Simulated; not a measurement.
# Cu4Si2Zr3, a composed functional: a self-consistent calculation at fixed positions

Program: an electronic-structure code (development build), plane waves with its own PAW datasets. The cell matches entry 1539121 of the Crystallography Open Database, at 0.988 times its volume per atom.

## Input

Lengths are in Å, energies in eV and positions fractional. Keys for the starting density, mixing and convergence are left out.

```yaml
crystal:
  lattice:
    - [3.173597, 5.496827, 0.0]
    - [-3.173597, 5.496827, 0.0]
    - [0.0, 0.0, 3.964505]
  atoms:
    - { symbol: Cu, position: [0.0, 0.0, 0.5] }
    - { symbol: Cu, position: [0.249, 0.751, 0.0] }
    - { symbol: Cu, position: [0.751, 0.0, 0.0] }
    - { symbol: Cu, position: [0.0, 0.249, 0.0] }
    - { symbol: Si, position: [0.3333, 0.3334, 0.0] }
    - { symbol: Si, position: [0.6667, 0.6666, 0.0] }
    - { symbol: Zr, position: [0.58, 0.42, 0.5] }
    - { symbol: Zr, position: [0.42, 0.0, 0.5] }
    - { symbol: Zr, position: [0.0, 0.58, 0.5] }
kpoints:
  mp_grid: { grid: [4, 4, 5], shift: [0.0, 0.0, 0.5] }
magnetization:
  spin_polarized: false
scf:
  occupations: { method: gaussian, width: 0.0812 }
  lower_state_search: "off"
hamiltonian:
  pseudopotentials: { kind: paw }
  xc: { exchange: r2scan, correlation: pbe }
basis:
  ecutwfc: 500
```

## Result

- Free energy: -40389.2084 eV per cell, -4487.6898 eV per atom (its zero depends on the PAW datasets)
- Energy extrapolated to zero smearing: -40389.2006 eV per cell
- Valence electrons: 120
- k-points at the start of the run: 21
- Spin: not polarised

Electrons near each atom are the smooth valence density's integral over a sphere (radii in Å: Cu 1.40, Si 1.40, Zr 1.40). The spheres may overlap, only waves up to 11 Å⁻¹ are summed, and the values aren't ionic charges.

| Atom | Electrons |
|---|---|
| Cu 1 | 18.85 |
| Cu 2 | 18.79 |
| Cu 3 | 18.79 |
| Cu 4 | 18.79 |
| Si 5 | 3.77 |
| Si 6 | 3.77 |
| Zr 7 | 10.05 |
| Zr 8 | 10.05 |
| Zr 9 | 10.05 |

Long-wave Fourier components of the smooth valence density, as its integral over the cell times exp(-iG·r), in electrons:

| h k l | d, Å | Re | Im |
|---|---|---|---|
| 0 1 0 | 5.497 | 25.2 | 0.00 |
| 1 0 0 | 5.497 | 25.2 | 0.00 |
| 1 1 0 | 5.497 | 25.2 | 0.00 |
| 0 0 1 | 3.965 | 13.1 | 0.00 |
| 0 1 1 | 3.215 | 3.64 | 0.00 |
| 0 1 -1 | 3.215 | 3.64 | 0.00 |
| 1 0 1 | 3.215 | 3.64 | 0.00 |
| 1 0 -1 | 3.215 | 3.64 | 0.00 |
| 1 1 1 | 3.215 | 3.64 | 0.00 |
| 1 1 -1 | 3.215 | 3.64 | 0.00 |
| 1 2 0 | 3.174 | -4.79 | 18.5 |
| 1 -1 0 | 3.174 | -4.79 | 18.5 |
| 2 1 0 | 3.174 | -4.79 | -18.5 |
| 0 2 0 | 2.748 | 9.97 | 0.00 |

This state isn't known to be the ground state.
